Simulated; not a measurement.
# Y2Br4Cu2, r2SCAN: a self-consistent calculation at fixed positions

Program: an electronic-structure code (development build), plane waves with its own PAW datasets. The cell is a known structure type with other elements put in, then strained and with its atoms displaced. It was generated, and needn't be a real material.

## Input

Lengths are in Å, energies in eV and positions fractional. Keys for the starting density, mixing and convergence are left out.

```yaml
crystal:
  lattice:
    - [2.173365, 3.83787, -0.029627]
    - [-2.189778, 3.847346, 0.018236]
    - [-0.154232, -0.021193, 13.939889]
  atoms:
    - { symbol: "Y", position: [0.99115, 0.992513, 0.002652] }
    - { symbol: "Y", position: [0.999102, 0.996105, 0.503231] }
    - { symbol: Br, position: [0.333754, 0.314345, 0.089512] }
    - { symbol: Br, position: [0.669054, 0.67119, 0.590324] }
    - { symbol: Br, position: [0.333639, 0.340516, 0.410809] }
    - { symbol: Br, position: [0.674935, 0.660231, 0.909496] }
    - { symbol: Cu, position: [0.337781, 0.336457, 0.248669] }
    - { symbol: Cu, position: [0.654388, 0.691744, 0.747712] }
kpoints:
  mp_grid: { grid: [5, 5, 2], shift: [0.5, 0.5, 0.5] }
magnetization:
  spin_polarized: false
scf:
  occupations: { method: fermi_dirac }
  lower_state_search: "off"
hamiltonian:
  pseudopotentials: { kind: paw }
  xc: r2scan
basis:
  ecutwfc: 500
```

## Result

- Free energy: -32156.0062 eV per cell, -4019.5008 eV per atom (its zero depends on the PAW datasets)
- Energy extrapolated to zero smearing: -32155.8939 eV per cell
- Valence electrons: 88
- k-points at the start of the run: 25
- Spin: not polarised

Electrons near each atom are the smooth valence density's integral over a sphere (radii in Å: Y 1.40, Br 1.40, Cu 1.40). The spheres may overlap, only waves up to 11 Å⁻¹ are summed, and the values aren't ionic charges.

| Atom | Electrons |
|---|---|
| Y 1 | 8.97 |
| Y 2 | 8.97 |
| Br 3 | 6.35 |
| Br 4 | 6.37 |
| Br 5 | 6.30 |
| Br 6 | 6.31 |
| Cu 7 | 18.53 |
| Cu 8 | 18.56 |

Long-wave Fourier components of the smooth valence density, as its integral over the cell times exp(-iG·r), in electrons:

| h k l | d, Å | Re | Im |
|---|---|---|---|
| 0 0 1 | 13.937 | -0.12 | 0.11 |
| 0 0 2 | 6.969 | -7.50 | -1.50 |
| 0 0 3 | 4.646 | 0.27 | 0.08 |
| 1 1 0 | 3.843 | -11.6 | 1.90 |
| 0 1 0 | 3.801 | -8.48 | 1.57 |
| 1 0 0 | 3.787 | -11.9 | 0.12 |
| 1 1 -1 | 3.707 | -34.4 | 2.14 |
| 1 1 1 | 3.701 | 33.7 | -1.29 |
| 0 1 1 | 3.683 | -35.1 | 1.80 |
| 1 0 -1 | 3.673 | 33.7 | 0.60 |
| 0 1 -1 | 3.651 | 35.5 | -2.89 |
| 1 0 1 | 3.635 | -33.2 | -0.43 |
| 0 0 4 | 3.484 | 34.3 | 0.52 |
| 1 1 -2 | 3.369 | 24.6 | -0.59 |

This state isn't known to be the ground state.
